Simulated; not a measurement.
# GeRh2Se4, BLYP with spin-orbit coupling: a self-consistent calculation at fixed positions

Program: an electronic-structure code (development build), plane waves with its own PAW datasets. The cell is a known structure type with other elements put in, at an estimated volume. It was generated, and needn't be a real material.

## Input

Lengths are in Å, energies in eV and positions fractional. Keys for the starting density, mixing and convergence are left out.

```yaml
crystal:
  lattice:
    - [0.0, 3.662293, 0.0]
    - [6.304812, 0.0, 0.0]
    - [-2.93972, 1.831146, -5.437448]
  atoms:
    - { symbol: Ge, position: [0.0, 0.0, 0.0] }
    - { symbol: Rh, position: [0.266, 0.712, 0.468], spin: 1, spin_axis: [-0.456, 0.28404, -0.84344] }
    - { symbol: Rh, position: [0.734, 0.288, 0.532], spin: 1, spin_axis: [-0.456, 0.28404, -0.84344] }
    - { symbol: Se, position: [0.366, 0.981, 0.268] }
    - { symbol: Se, position: [0.634, 0.019, 0.732] }
    - { symbol: Se, position: [0.882, 0.455, 0.236] }
    - { symbol: Se, position: [0.118, 0.545, 0.764] }
kpoints:
  mp_grid: { grid: [5, 3, 4], shift: [0.5, 0.5, 0.5] }
magnetization:
  noncollinear: true
  spin_orbit: true
scf:
  occupations: { method: fermi_dirac, width: 0.1094 }
hamiltonian:
  pseudopotentials: { kind: paw_fr }
  xc: blyp
basis:
  ecutwfc: 420
```

## Result

- Free energy: -39064.2137 eV per cell, -5580.6020 eV per atom (its zero depends on the PAW datasets)
- Energy extrapolated to zero smearing: -39064.1542 eV per cell
- Valence electrons: 112
- k-points at the start of the run: 30
- Spin: spinor wavefunctions, with every site's spin moment under 0.01 μB

Electrons near each atom are the smooth valence density's integral over a sphere (radii in Å: Ge 1.40, Rh 1.40, Se 1.40). The spheres may overlap, only waves up to 11 Å⁻¹ are summed, and the values aren't ionic charges.

| Atom | Electrons |
|---|---|
| Ge 1 | 13.21 |
| Rh 2 | 16.48 |
| Rh 3 | 16.48 |
| Se 4 | 15.25 |
| Se 5 | 15.25 |
| Se 6 | 15.27 |
| Se 7 | 15.27 |

Long-wave Fourier components of the smooth valence density, as its integral over the cell times exp(-iG·r), in electrons:

| h k l | d, Å | Re | Im |
|---|---|---|---|
| 0 1 0 | 5.546 | 6.17 | 0.00 |
| 0 0 1 | 5.437 | -17.1 | 0.00 |
| 0 1 -1 | 5.361 | 12.2 | 0.00 |
| 1 0 0 | 3.471 | 9.65 | 0.00 |
| 1 0 1 | 3.471 | 9.65 | 0.00 |
| 0 1 1 | 3.196 | 11.6 | 0.00 |
| 1 1 0 | 3.166 | 7.56 | 0.00 |
| 1 -1 1 | 3.166 | 7.56 | 0.00 |
| 0 2 -1 | 3.150 | 13.3 | 0.00 |
| 0 1 -2 | 3.090 | 14.5 | 0.00 |
| 0 2 0 | 2.773 | 29.0 | 0.00 |
| 1 -1 0 | 2.760 | -43.5 | 0.00 |
| 1 1 1 | 2.760 | -43.5 | 0.00 |
| 0 0 2 | 2.719 | -12.6 | 0.00 |

This state isn't known to be the ground state.
